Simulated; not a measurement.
# NiCl2, a composed functional: a self-consistent calculation at fixed positions

Program: an electronic-structure code (development build), plane waves with its own PAW datasets. The cell matches entry 2310380 of the Crystallography Open Database, at 0.973 times its volume per atom.

## Input

Lengths are in Å, energies in eV and positions fractional. Keys for the starting density, mixing and convergence are left out.

```yaml
crystal:
  lattice:
    - [3.451665, 0.0, 0.0]
    - [-1.725832, 2.989233, 0.0]
    - [0.0, -1.992819, 5.74782]
  atoms:
    - { symbol: Ni, position: [0.0, 0.0, 0.0], spin: 2.0 }
    - { symbol: Cl, position: [0.2551, 0.5102, 0.7653] }
    - { symbol: Cl, position: [0.7449, 0.4898, 0.2347] }
kpoints:
  mp_grid: { grid: [4, 4, 2], shift: [0, 0, 0] }
magnetization:
  spin_polarized: true
scf:
  occupations: { method: fermi_dirac }
hamiltonian:
  pseudopotentials: { kind: paw }
  xc: { preset: r2scan0, exx: 0.274 }
basis:
  ecutwfc: 500
```

## Result

The hybrid ran on the mesh above. Its free energy and density were then corrected to a 6×6×3 mesh, by adding the change that an r2SCAN run showed between the two meshes.

- Free energy: -8013.4857 eV per cell, -2671.1619 eV per atom (its zero depends on the PAW datasets)
- Valence electrons: 32
- k-points at the start of the run: 14
- Spin: collinear
- Total spin moment of the cell: about 2.0 μB

Electrons near each atom are the smooth valence density's integral over a sphere (radii in Å: Ni 1.38, Cl 1.28). The spheres may overlap, only waves up to 11 Å⁻¹ are summed, and the values aren't ionic charges. The spin moments are the program's own, from other spheres that don't overlap.

| Atom | Electrons | Spin moment, μB |
|---|---|---|
| Ni 1 | 17.18 | 1.74 |
| Cl 2 | 6.31 | 0.12 |
| Cl 3 | 6.31 | 0.12 |

Long-wave Fourier components of the smooth valence density, as its integral over the cell times exp(-iG·r), in electrons:

| h k l | d, Å | Re | Im |
|---|---|---|---|
| 0 0 1 | 5.748 | 17.4 | 0.00 |
| 0 1 -1 | 2.945 | 13.1 | 0.00 |
| 1 0 0 | 2.945 | 13.1 | 0.00 |
| 1 -1 0 | 2.945 | 13.1 | 0.00 |
| 0 0 2 | 2.874 | 6.77 | 0.00 |
| 0 1 0 | 2.824 | 6.64 | 0.00 |
| 1 0 -1 | 2.824 | 6.64 | 0.00 |
| 1 -1 1 | 2.824 | 6.64 | 0.00 |
| 0 1 -2 | 2.456 | 17.0 | 0.00 |
| 1 0 1 | 2.456 | 17.0 | 0.00 |
| 1 -1 -1 | 2.456 | 17.0 | 0.00 |
| 0 1 1 | 2.259 | 10.7 | 0.00 |
| 1 0 -2 | 2.259 | 10.7 | 0.00 |
| 1 -1 2 | 2.259 | 10.7 | 0.00 |

This state isn't known to be the ground state.
